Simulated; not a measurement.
# Eu2I2O2, PBE: a self-consistent calculation at fixed positions

Program: an electronic-structure code (development build), plane waves with its own PAW datasets. The cell is a known structure type with other elements put in, at an estimated volume. It was generated, and needn't be a real material.

## Input

Lengths are in Å, energies in eV and positions fractional. Keys for the starting density, mixing and convergence are left out.

```yaml
crystal:
  lattice:
    - [3.97406538, 0.0, 0.0]
    - [0.0, 3.97406538, 0.0]
    - [0.0, 0.0, 9.46421972]
  atoms:
    - { symbol: Eu, position: [0.75, 0.75, 0.38386], spin: 7, spin_axis: [-0.64023, -0.29075, -0.71104] }
    - { symbol: Eu, position: [0.25, 0.25, 0.61614], spin: 7, spin_axis: [-0.67199, 0.62317, 0.40012] }
    - { symbol: I, position: [0.25, 0.25, 0.17918] }
    - { symbol: I, position: [0.75, 0.75, 0.82082] }
    - { symbol: O, position: [0.75, 0.25, 0.5] }
    - { symbol: O, position: [0.25, 0.75, 0.5] }
kpoints:
  mp_grid: { grid: [5, 5, 2], shift: [0.5, 0.5, 0.5] }
magnetization:
  noncollinear: true
  spin_orbit: false
scf:
  occupations: { method: fermi_dirac }
hamiltonian:
  pseudopotentials: { kind: paw }
  xc: pbe
basis:
  ecutwfc: 420
```

## Result

- Free energy: -33702.3472 eV per cell, -5617.0579 eV per atom (its zero depends on the PAW datasets)
- Energy extrapolated to zero smearing: -33702.1724 eV per cell
- Valence electrons: 80
- k-points at the start of the run: 6
- Spin: spinor wavefunctions
- Total spin moment of the cell: about (-11.3, 2.9, -2.7) μB

Electrons near each atom are the smooth valence density's integral over a sphere (radii in Å: Eu 1.40, I 1.40, O 0.95). The spheres may overlap, only waves up to 11 Å⁻¹ are summed, and the values aren't ionic charges. The spin moments are the program's own, under a smooth weight round each atom that overlaps its neighbours', so an atom can show some of a neighbour's spin and they needn't add up to the total.

| Atom | Electrons | Spin moment (x, y, z), μB |
|---|---|---|
| Eu 1 | 14.86 | -5.60, 1.42, -1.33 |
| Eu 2 | 14.86 | -5.60, 1.42, -1.32 |
| I 3 | 15.11 | 0.07, -0.02, 0.02 |
| I 4 | 15.11 | 0.07, -0.02, 0.02 |
| O 5 | 5.73 | -0.09, 0.02, -0.02 |
| O 6 | 5.73 | -0.09, 0.02, -0.02 |

Long-wave Fourier components of the smooth valence density, as its integral over the cell times exp(-iG·r), in electrons:

| h k l | d, Å | Re | Im |
|---|---|---|---|
| 0 0 1 | 9.464 | -21.4 | 0.00 |
| 0 0 2 | 4.732 | -3.18 | 0.00 |
| 0 1 1 | 3.664 | -6.39 | 0.00 |
| 0 1 -1 | 3.664 | 6.39 | 0.00 |
| 1 0 1 | 3.664 | -6.39 | 0.00 |
| 1 0 -1 | 3.664 | 6.39 | 0.00 |
| 0 0 3 | 3.155 | -18.1 | 0.00 |
| 0 1 2 | 3.043 | -35.3 | 0.00 |
| 0 1 -2 | 3.043 | 35.3 | 0.00 |
| 1 0 2 | 3.043 | -35.3 | 0.00 |
| 1 0 -2 | 3.043 | 35.3 | 0.00 |
| 1 1 0 | 2.810 | -28.4 | 0.00 |
| 1 -1 0 | 2.810 | 28.4 | 0.00 |
| 1 1 1 | 2.694 | -3.33 | 0.00 |

This state isn't known to be the ground state.
